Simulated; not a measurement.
# NO3H3, revPBE0: a self-consistent calculation at fixed positions

Program: an electronic-structure code (development build), plane waves with its own PAW datasets. The system is an isolated atom, molecule or cluster in a periodic box.

## Input

Lengths are in Å, energies in eV and positions fractional. Keys for the starting density, mixing and convergence are left out.

```yaml
crystal:
  lattice:
    - [11.654656, 0.0, 0.0]
    - [0.0, 11.654656, 0.0]
    - [0.0, 0.0, 11.654656]
  atoms:
    - { symbol: "N", position: [0.5, 0.5, 0.5] }
    - { symbol: O, position: [0.604398845, 0.5, 0.542888801] }
    - { symbol: H, position: [0.608246617, 0.5, 0.626099156] }
    - { symbol: O, position: [0.447800577, 0.590412052, 0.542888801] }
    - { symbol: H, position: [0.445876691, 0.59374432, 0.626099156] }
    - { symbol: O, position: [0.447800577, 0.409587948, 0.542888801] }
    - { symbol: H, position: [0.445876691, 0.40625568, 0.626099156] }
kpoints:
  mp_grid: { grid: [1, 1, 1], shift: [0, 0, 0] }
magnetization:
  spin_polarized: false
scf:
  occupations: { method: gaussian, width: 0.0327 }
hamiltonian:
  pseudopotentials: { kind: paw }
  xc: revpbe0
basis:
  ecutwfc: 420
```

## Result

- Free energy: -2131.4918 eV per cell, -304.4988 eV per atom (its zero depends on the PAW datasets)
- Valence electrons: 26
- k-points at the start of the run: 1
- Spin: not polarised

Electrons near each atom are the smooth valence density's integral over a sphere (radii in Å: N 1.02, O 0.95, H 0.66). The spheres may overlap, only waves up to 11 Å⁻¹ are summed, and the values aren't ionic charges.

| Atom | Electrons |
|---|---|
| N 1 | 6.28 |
| O 2 | 6.14 |
| H 3 | 1.05 |
| O 4 | 6.14 |
| H 5 | 1.05 |
| O 6 | 6.14 |
| H 7 | 1.05 |

Long-wave Fourier components of the smooth valence density, as its integral over the cell times exp(-iG·r), in electrons:

| h k l | d, Å | Re | Im |
|---|---|---|---|
| 0 0 1 | 11.655 | -24.0 | 6.37 |
| 0 1 0 | 11.655 | -23.1 | 0.00 |
| 1 0 0 | 11.655 | -23.1 | -0.24 |
| 0 1 1 | 8.241 | 21.4 | -5.55 |
| 0 1 -1 | 8.241 | 21.4 | 5.55 |
| 1 0 1 | 8.241 | 21.5 | -5.33 |
| 1 0 -1 | 8.241 | 21.3 | 5.76 |
| 1 1 0 | 8.241 | 20.5 | -0.45 |
| 1 -1 0 | 8.241 | 20.5 | -0.45 |
| 1 1 1 | 6.729 | -18.8 | 5.21 |
| 1 1 -1 | 6.729 | -19.1 | -4.38 |
| 1 -1 1 | 6.729 | -18.8 | 5.21 |
| 1 -1 -1 | 6.729 | -19.1 | -4.38 |
| 0 0 2 | 5.827 | 19.0 | -10.7 |

This state isn't known to be the ground state.
